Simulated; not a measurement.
# I2O2Br2, HSE06: a self-consistent calculation at fixed positions

Program: an electronic-structure code (development build), plane waves with its own PAW datasets. The cell is strained, with displaced atoms. It was generated, and needn't be a real material.

## Input

Lengths are in Å, energies in eV and positions fractional. Keys for the starting density, mixing and convergence are left out.

```yaml
crystal:
  lattice:
    - [4.012871, -0.000856, -0.00318]
    - [-0.000763, 3.567679, 7.9e-05]
    - [-0.006793, 0.00019, 8.538909]
  atoms:
    - { symbol: I, position: [0.972175, 0.525188, 0.102356] }
    - { symbol: I, position: [0.513626, 0.026576, 0.89972] }
    - { symbol: O, position: [0.017729, 0.999846, 0.981003] }
    - { symbol: O, position: [0.469313, 0.503164, 0.005376] }
    - { symbol: Br, position: [0.991424, 0.973851, 0.336352] }
    - { symbol: Br, position: [0.505385, 0.502966, 0.653144] }
kpoints:
  mp_grid: { grid: [3, 4, 1], shift: [0, 0, 0] }
magnetization:
  spin_polarized: false
scf:
  occupations: { method: fermi_dirac }
hamiltonian:
  pseudopotentials: { kind: paw }
  xc: hse06
basis:
  ecutwfc: 420
```

## Result

The hybrid ran on the mesh above. Its free energy and density were then corrected to a 5×5×2 mesh, by adding the change that a PBE run showed between the two meshes.

- Free energy: -21725.5885 eV per cell, -3620.9314 eV per atom (its zero depends on the PAW datasets)
- Valence electrons: 60
- k-points at the start of the run: 7
- Spin: not polarised

Electrons near each atom are the smooth valence density's integral over a sphere (radii in Å: I 1.40, O 0.95, Br 1.40). The spheres may overlap, only waves up to 11 Å⁻¹ are summed, and the values aren't ionic charges.

| Atom | Electrons |
|---|---|
| I 1 | 15.40 |
| I 2 | 15.50 |
| O 3 | 5.85 |
| O 4 | 5.90 |
| Br 5 | 6.13 |
| Br 6 | 6.12 |

Long-wave Fourier components of the smooth valence density, as its integral over the cell times exp(-iG·r), in electrons:

| h k l | d, Å | Re | Im |
|---|---|---|---|
| 0 0 1 | 8.539 | 29.7 | 0.13 |
| 0 0 2 | 4.269 | 13.7 | 0.41 |
| 1 0 0 | 4.013 | -0.17 | 2.02 |
| 1 0 -1 | 3.634 | -0.67 | 19.9 |
| 1 0 1 | 3.630 | 0.78 | -18.4 |
| 0 1 0 | 3.568 | -0.12 | 0.68 |
| 0 1 1 | 3.292 | 2.71 | 7.40 |
| 0 1 -1 | 3.292 | -2.21 | -8.04 |
| 1 0 -2 | 2.926 | -1.54 | 11.6 |
| 1 0 2 | 2.922 | 0.17 | -12.9 |
| 0 0 3 | 2.846 | 7.04 | 1.65 |
| 0 1 2 | 2.738 | 2.34 | 22.8 |
| 0 1 -2 | 2.738 | -2.65 | -23.1 |
| 1 -1 0 | 2.667 | -5.11 | -3.51 |

This state isn't known to be the ground state.
